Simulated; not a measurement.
# Np2As2, r2SCAN: a self-consistent calculation at fixed positions

Program: an electronic-structure code (development build), plane waves with its own PAW datasets. The cell is a known structure type with other elements put in, at an estimated volume. It was generated, and needn't be a real material.

## Input

Lengths are in Å, energies in eV and positions fractional. Keys for the starting density, mixing and convergence are left out.

```yaml
crystal:
  lattice:
    - [5.91439232, 2.95719616, 2.95719616]
    - [2.95719616, 5.91439232, 2.95719616]
    - [2.95719616, 2.95719616, 5.91439232]
  atoms:
    - { symbol: Np, position: [0.0, 0.0, 0.0], spin: 4.0 }
    - { symbol: Np, position: [0.5, 0.5, 0.5], spin: 4.0 }
    - { symbol: As, position: [0.25, 0.25, 0.25] }
    - { symbol: As, position: [0.75, 0.75, 0.75] }
kpoints:
  mp_grid: { grid: [5, 5, 5], shift: [0.0, 0.0, 0.0] }
magnetization:
  spin_polarized: true
scf:
  occupations: { method: fermi_dirac }
hamiltonian:
  pseudopotentials: { kind: paw }
  xc: r2scan
basis:
  ecutwfc: 500
```

## Result

- Free energy: -38879.1719 eV per cell, -9719.7930 eV per atom (its zero depends on the PAW datasets)
- Energy extrapolated to zero smearing: -38879.1549 eV per cell
- Valence electrons: 60
- k-points at the start of the run: 63 (the crystal's symmetry wasn't imposed)
- Spin: collinear
- Total spin moment of the cell: about 7.8 μB

Electrons near each atom are the smooth valence density's integral over a sphere (radii in Å: Np 1.40, As 1.40). The spheres may overlap, only waves up to 11 Å⁻¹ are summed, and the values aren't ionic charges. The spin moments are the program's own, from other spheres that don't overlap.

| Atom | Electrons | Spin moment, μB |
|---|---|---|
| Np 1 | 12.01 | 3.64 |
| Np 2 | 12.01 | 3.64 |
| As 3 | 14.37 | -0.12 |
| As 4 | 14.37 | -0.12 |

Long-wave Fourier components of the smooth valence density, as the integral over the cell of the density times exp(-iG·r), in electrons:

| h k l | d, Å | Re | Im |
|---|---|---|---|
| 1 0 1 | 3.415 | -6.59 | 0.00 |
| 2 2 2 | 3.415 | -6.59 | 0.00 |
| 0 1 1 | 3.415 | -6.58 | 0.00 |
| 1 1 0 | 3.415 | -6.59 | 0.00 |
| 1 1 2 | 2.957 | 32.9 | 0.00 |
| 2 1 1 | 2.957 | 32.9 | 0.00 |
| 1 2 1 | 2.957 | 32.9 | 0.00 |
| 1 0 -1 | 2.091 | 21.5 | 0.00 |
| 3 2 3 | 2.091 | 21.5 | 0.00 |
| 0 1 -1 | 2.091 | 21.5 | 0.00 |
| 1 -1 0 | 2.091 | 21.5 | 0.00 |
| 2 3 3 | 2.091 | 21.5 | 0.00 |
| 3 3 2 | 2.091 | 21.5 | 0.00 |
| 0 0 2 | 1.783 | -8.27 | 0.00 |

This state isn't known to be the ground state. An open f shell has many self-consistent states, and a run often ends in a higher one.
